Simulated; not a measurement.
# La2Ni4, RPBE: a self-consistent calculation at fixed positions

Program: an electronic-structure code (development build), plane waves with its own PAW datasets. The cell matches entry 4031684 of the Crystallography Open Database, at 1.073 times its volume per atom.

## Input

Lengths are in Å, energies in eV and positions fractional. Keys for the starting density, mixing and convergence are left out.

```yaml
crystal:
  lattice:
    - [0.0, 3.742642, 3.742642]
    - [3.742642, 0.0, 3.742642]
    - [3.742642, 3.742642, 0.0]
  atoms:
    - { symbol: La, position: [0.0, 0.0, 0.0] }
    - { symbol: La, position: [0.25, 0.25, 0.25] }
    - { symbol: Ni, position: [0.625, 0.625, 0.625] }
    - { symbol: Ni, position: [0.125, 0.625, 0.625] }
    - { symbol: Ni, position: [0.625, 0.625, 0.125] }
    - { symbol: Ni, position: [0.625, 0.125, 0.625] }
kpoints:
  mp_grid: { grid: [4, 4, 4], shift: [0.0, 0.0, 0.0] }
magnetization:
  spin_polarized: false
scf:
  occupations: { method: fermi_dirac }
  lower_state_search: "off"
hamiltonian:
  pseudopotentials: { kind: paw }
  xc: rpbe
basis:
  ecutwfc: 420
```

## Result

- Free energy: -35900.3215 eV per cell, -5983.3869 eV per atom (its zero depends on the PAW datasets)
- Energy extrapolated to zero smearing: -35900.2582 eV per cell
- Valence electrons: 94
- k-points at the start of the run: 8
- Spin: not polarised

Electrons near each atom are the smooth valence density's integral over a sphere (radii in Å: La 1.40, Ni 1.38). The spheres may overlap, only waves up to 11 Å⁻¹ are summed, and the values aren't ionic charges.

| Atom | Electrons |
|---|---|
| La 1 | 8.53 |
| La 2 | 8.53 |
| Ni 3 | 17.55 |
| Ni 4 | 17.55 |
| Ni 5 | 17.55 |
| Ni 6 | 17.55 |

Long-wave Fourier components of the smooth valence density, as its integral over the cell times exp(-iG·r), in electrons:

| h k l | d, Å | Re | Im |
|---|---|---|---|
| 0 0 1 | 4.322 | -15.6 | 15.6 |
| 0 1 0 | 4.322 | -15.6 | 15.6 |
| 1 0 0 | 4.322 | -15.6 | 15.6 |
| 1 1 1 | 4.322 | -15.6 | -15.6 |
| 1 2 1 | 2.646 | 6.22 | 0.00 |
| 2 1 1 | 2.646 | 6.22 | 0.00 |
| 0 1 -1 | 2.646 | 6.22 | 0.00 |
| 1 0 -1 | 2.646 | 6.22 | 0.00 |
| 1 1 2 | 2.646 | 6.22 | 0.00 |
| 1 -1 0 | 2.646 | 6.22 | 0.00 |
| 0 1 2 | 2.257 | 18.4 | 18.4 |
| 0 2 1 | 2.257 | 18.4 | 18.4 |
| 1 0 2 | 2.257 | 18.4 | 18.4 |
| 1 1 -1 | 2.257 | 18.4 | -18.4 |

This state isn't known to be the ground state.
